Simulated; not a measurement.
# P2Pd2Sr, a composed functional: a self-consistent calculation at fixed positions

Program: an electronic-structure code (development build), plane waves with its own PAW datasets. The cell is strained, with displaced atoms. It was generated, and needn't be a real material.

## Input

Lengths are in Å, energies in eV and positions fractional. Keys for the starting density, mixing and convergence are left out.

```yaml
crystal:
  lattice:
    - [0.127616, 4.105271, 0.096082]
    - [4.110974, 0.127616, 0.114264]
    - [1.988367, 2.006349, -5.009523]
  atoms:
    - { symbol: P, position: [0.393834, 0.391727, 0.235311] }
    - { symbol: P, position: [0.603348, 0.612217, 0.767286] }
    - { symbol: Pd, position: [0.699296, 0.266526, 0.504392] }
    - { symbol: Pd, position: [0.263661, 0.698788, 0.565202] }
    - { symbol: Sr, position: [0.963315, 0.990798, 0.999955] }
kpoints:
  mp_grid: { grid: [5, 5, 4], shift: [0.5, 0.5, 0.0] }
magnetization:
  spin_polarized: false
scf:
  occupations: { method: fermi_dirac, width: 0.0127 }
  lower_state_search: "off"
hamiltonian:
  pseudopotentials: { kind: paw }
  xc: { exchange: { rpbe: 0.16, pbe: 0.84 }, correlation: pbe }
basis:
  ecutwfc: 420
```

## Result

- Free energy: -19008.4442 eV per cell, -3801.6888 eV per atom (its zero depends on the PAW datasets)
- Energy extrapolated to zero smearing: -19008.4437 eV per cell
- Valence electrons: 56
- k-points at the start of the run: 51
- Spin: not polarised

Electrons near each atom are the smooth valence density's integral over a sphere (radii in Å: P 1.39, Pd 1.40, Sr 1.40). The spheres may overlap, only waves up to 11 Å⁻¹ are summed, and the values aren't ionic charges.

| Atom | Electrons |
|---|---|
| P 1 | 4.80 |
| P 2 | 5.34 |
| Pd 3 | 17.69 |
| Pd 4 | 17.79 |
| Sr 5 | 8.18 |

Long-wave Fourier components of the smooth valence density, as its integral over the cell times exp(-iG·r), in electrons:

| h k l | d, Å | Re | Im |
|---|---|---|---|
| 0 0 1 | 5.106 | -21.3 | 6.53 |
| 0 1 0 | 3.875 | -3.94 | -0.25 |
| 1 0 0 | 3.859 | -3.91 | 0.69 |
| 1 0 1 | 3.748 | 12.5 | 0.29 |
| 0 1 1 | 3.740 | 2.71 | 0.37 |
| 1 1 1 | 2.990 | -15.0 | 1.15 |
| 1 -1 0 | 2.815 | -13.0 | 0.65 |
| 0 1 -1 | 2.688 | 13.4 | 2.93 |
| 1 0 -1 | 2.674 | 5.49 | 1.01 |
| 1 1 0 | 2.661 | 24.8 | 5.79 |
| 1 0 2 | 2.565 | -5.55 | 4.45 |
| 0 1 2 | 2.555 | 8.35 | -0.93 |
| 0 0 2 | 2.553 | 18.2 | -7.91 |
| 1 1 2 | 2.506 | 21.4 | -2.89 |

This state isn't known to be the ground state.
